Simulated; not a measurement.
# F8Nb2In2, PBE: a self-consistent calculation at fixed positions

Program: an electronic-structure code (development build), plane waves with its own PAW datasets. The cell is a known structure type with other elements put in, at an estimated volume. It was generated, and needn't be a real material.

## Input

Lengths are in Å, energies in eV and positions fractional. Keys for the starting density, mixing and convergence are left out.

```yaml
crystal:
  lattice:
    - [5.12726, 0.0, 0.0]
    - [0.0, 6.13024, 0.0]
    - [-0.136147, 0.0, 5.472563]
  atoms:
    - { symbol: F, position: [0.23977, 0.11908, 0.59863] }
    - { symbol: F, position: [0.76023, 0.11908, 0.90137] }
    - { symbol: F, position: [0.76023, 0.88092, 0.40137] }
    - { symbol: F, position: [0.23977, 0.88092, 0.09863] }
    - { symbol: F, position: [0.28482, 0.39701, 0.06319] }
    - { symbol: F, position: [0.71518, 0.39701, 0.43681] }
    - { symbol: F, position: [0.71518, 0.60299, 0.93681] }
    - { symbol: F, position: [0.28482, 0.60299, 0.56319] }
    - { symbol: Nb, position: [0.5, 0.67397, 0.25] }
    - { symbol: Nb, position: [0.5, 0.32603, 0.75] }
    - { symbol: In, position: [0.0, 0.17845, 0.25] }
    - { symbol: In, position: [0.0, 0.82155, 0.75] }
kpoints:
  mp_grid: { grid: [4, 3, 4], shift: [0.0, 0.5, 0.0] }
magnetization:
  spin_polarized: false
scf:
  occupations: { method: fermi_dirac }
  lower_state_search: "off"
hamiltonian:
  pseudopotentials: { kind: paw }
  xc: pbe
basis:
  ecutwfc: 420
```

## Result

- Free energy: -26766.7855 eV per cell, -2230.5655 eV per atom (its zero depends on the PAW datasets)
- Energy extrapolated to zero smearing: -26766.4845 eV per cell
- Valence electrons: 108
- k-points at the start of the run: 20
- Spin: not polarised

Electrons near each atom are the smooth valence density's integral over a sphere (radii in Å: F 0.96, Nb 1.40, In 1.40). The spheres may overlap, only waves up to 11 Å⁻¹ are summed, and the values aren't ionic charges.

| Atom | Electrons |
|---|---|
| F 1 | 6.75 |
| F 2 | 6.75 |
| F 3 | 6.75 |
| F 4 | 6.75 |
| F 5 | 6.74 |
| F 6 | 6.74 |
| F 7 | 6.74 |
| F 8 | 6.74 |
| Nb 9 | 11.50 |
| Nb 10 | 11.50 |
| In 11 | 11.53 |
| In 12 | 11.53 |

Long-wave Fourier components of the smooth valence density, as its integral over the cell times exp(-iG·r), in electrons:

| h k l | d, Å | Re | Im |
|---|---|---|---|
| 0 1 0 | 6.130 | -1.95 | 0.00 |
| 1 0 0 | 5.126 | -2.94 | 0.00 |
| 0 1 1 | 4.082 | 2.58 | 0.00 |
| 0 1 -1 | 4.082 | -2.58 | 0.00 |
| 1 1 0 | 3.932 | 21.1 | 0.00 |
| 1 -1 0 | 3.932 | 21.1 | 0.00 |
| 1 1 -1 | 3.223 | 26.0 | 0.00 |
| 1 -1 -1 | 3.223 | -26.0 | 0.00 |
| 1 1 1 | 3.165 | -25.0 | 0.00 |
| 1 -1 1 | 3.165 | 25.0 | 0.00 |
| 0 2 0 | 3.065 | -9.98 | 0.00 |
| 0 0 2 | 2.736 | -4.96 | 0.00 |
| 0 2 1 | 2.674 | -0.96 | 0.00 |
| 0 2 -1 | 2.674 | 0.96 | 0.00 |

This state isn't known to be the ground state.
